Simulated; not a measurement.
# Cu2FeCrS4, revPBE: a self-consistent calculation at fixed positions

Program: an electronic-structure code (development build), plane waves with its own PAW datasets. The cell is a known structure type with other elements put in, at an estimated volume. It was generated, and needn't be a real material.

## Input

Lengths are in Å, energies in eV and positions fractional. Keys for the starting density, mixing and convergence are left out.

```yaml
crystal:
  lattice:
    - [0.0, 5.33293456, 0.0]
    - [5.33293456, 0.0, 0.0]
    - [2.66646779, 2.66646779, -5.24828502]
  atoms:
    - { symbol: Cu, position: [0.75, 0.25, 0.5] }
    - { symbol: Cu, position: [0.25, 0.75, 0.5] }
    - { symbol: Fe, position: [0.0, 0.0, 0.0] }
    - { symbol: Cr, position: [0.5, 0.5, 0.0] }
    - { symbol: S, position: [0.62593, 0.62593, 0.25976] }
    - { symbol: S, position: [0.37407, 0.88569, 0.74024] }
    - { symbol: S, position: [0.11431, 0.11431, 0.25976] }
    - { symbol: S, position: [0.88569, 0.37407, 0.74024] }
kpoints:
  mp_grid: { grid: [4, 4, 4], shift: [0.0, 0.0, 0.0] }
magnetization:
  spin_polarized: false
scf:
  occupations: { method: fermi_dirac }
  lower_state_search: "off"
hamiltonian:
  pseudopotentials: { kind: paw }
  xc: revpbe
basis:
  ecutwfc: 420
```

## Result

- Free energy: -24742.2036 eV per cell, -3092.7755 eV per atom (its zero depends on the PAW datasets)
- Energy extrapolated to zero smearing: -24742.0457 eV per cell
- Valence electrons: 92
- k-points at the start of the run: 13
- Spin: not polarised

Electrons near each atom are the smooth valence density's integral over a sphere (radii in Å: Cu 1.40, Fe 1.40, Cr 1.40, S 1.32). The spheres may overlap, only waves up to 11 Å⁻¹ are summed, and the values aren't ionic charges.

| Atom | Electrons |
|---|---|
| Cu 1 | 18.82 |
| Cu 2 | 18.82 |
| Fe 3 | 15.76 |
| Cr 4 | 13.31 |
| S 5 | 5.46 |
| S 6 | 5.46 |
| S 7 | 5.46 |
| S 8 | 5.46 |

Long-wave Fourier components of the smooth valence density, as its integral over the cell times exp(-iG·r), in electrons:

| h k l | d, Å | Re | Im |
|---|---|---|---|
| 0 0 1 | 5.248 | -9.41 | 0.00 |
| 0 1 0 | 4.755 | 2.56 | 0.00 |
| 1 0 1 | 4.755 | 2.56 | 0.00 |
| 0 1 1 | 4.755 | 2.56 | 0.00 |
| 1 0 0 | 4.755 | 2.56 | 0.00 |
| 1 -1 0 | 3.771 | -8.39 | 0.00 |
| 1 1 1 | 3.771 | -8.39 | 0.00 |
| 1 -1 1 | 3.062 | 50.2 | -10.8 |
| 1 1 0 | 3.062 | 50.2 | -10.8 |
| 1 1 2 | 3.062 | 50.2 | 10.8 |
| 1 -1 -1 | 3.062 | 50.2 | 10.8 |
| 1 0 2 | 2.925 | 1.81 | 0.00 |
| 0 1 2 | 2.925 | 1.81 | 0.00 |
| 0 1 -1 | 2.925 | 1.81 | 0.00 |

This state isn't known to be the ground state.
